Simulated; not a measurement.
# ErZn5, PBE: a self-consistent calculation at fixed positions

Program: an electronic-structure code (development build), plane waves with its own PAW datasets. The cell matches entry 1524436 of the Crystallography Open Database, at 1.047 times its volume per atom.

## Input

Lengths are in Å, energies in eV and positions fractional. Keys for the starting density, mixing and convergence are left out.

```yaml
crystal:
  lattice:
    - [2.735719, 4.738399, 0.0]
    - [-2.735719, 4.738399, 0.0]
    - [0.0, 0.0, 4.249808]
  atoms:
    - { symbol: Er, position: [0.0, 0.0, 0.0] }
    - { symbol: Zn, position: [0.3333, 0.3334, 0.0] }
    - { symbol: Zn, position: [0.6666, 0.6667, 0.0] }
    - { symbol: Zn, position: [0.5, 0.5, 0.5] }
    - { symbol: Zn, position: [0.5, 0.0, 0.5] }
    - { symbol: Zn, position: [0.0, 0.5, 0.5] }
kpoints:
  mp_grid: { grid: [4, 4, 4], shift: [0.0, 0.0, 0.5] }
magnetization:
  spin_polarized: false
scf:
  occupations: { method: fermi_dirac }
  lower_state_search: "off"
hamiltonian:
  pseudopotentials: { kind: paw }
  xc: pbe
basis:
  ecutwfc: 420
```

## Result

- Free energy: -28682.8105 eV per cell, -4780.4684 eV per atom (its zero depends on the PAW datasets)
- Energy extrapolated to zero smearing: -28682.5083 eV per cell
- Valence electrons: 82
- k-points at the start of the run: 14
- Spin: not polarised

Electrons near each atom are the smooth valence density's integral over a sphere (radii in Å: Er 1.40, Zn 1.40). The spheres may overlap, only waves up to 11 Å⁻¹ are summed, and the values aren't ionic charges.

| Atom | Electrons |
|---|---|
| Er 1 | 19.92 |
| Zn 2 | 11.38 |
| Zn 3 | 11.38 |
| Zn 4 | 11.32 |
| Zn 5 | 11.31 |
| Zn 6 | 11.31 |

Long-wave Fourier components of the smooth valence density, as its integral over the cell times exp(-iG·r), in electrons:

| h k l | d, Å | Re | Im |
|---|---|---|---|
| 0 1 0 | 4.738 | -2.32 | 0.00 |
| 1 0 0 | 4.738 | -2.32 | 0.00 |
| 1 1 0 | 4.738 | -2.31 | 0.00 |
| 0 0 1 | 4.250 | 7.51 | 0.00 |
| 0 1 1 | 3.164 | 15.0 | 0.00 |
| 0 1 -1 | 3.164 | 15.0 | 0.00 |
| 1 0 1 | 3.164 | 15.0 | 0.00 |
| 1 0 -1 | 3.164 | 15.0 | 0.00 |
| 1 1 1 | 3.164 | 15.0 | 0.00 |
| 1 1 -1 | 3.164 | 15.0 | 0.00 |
| 1 -1 0 | 2.736 | 21.6 | 0.01 |
| 1 2 0 | 2.736 | 21.6 | -0.01 |
| 2 1 0 | 2.736 | 21.6 | 0.01 |
| 0 2 0 | 2.369 | 26.7 | 0.00 |

This state isn't known to be the ground state.
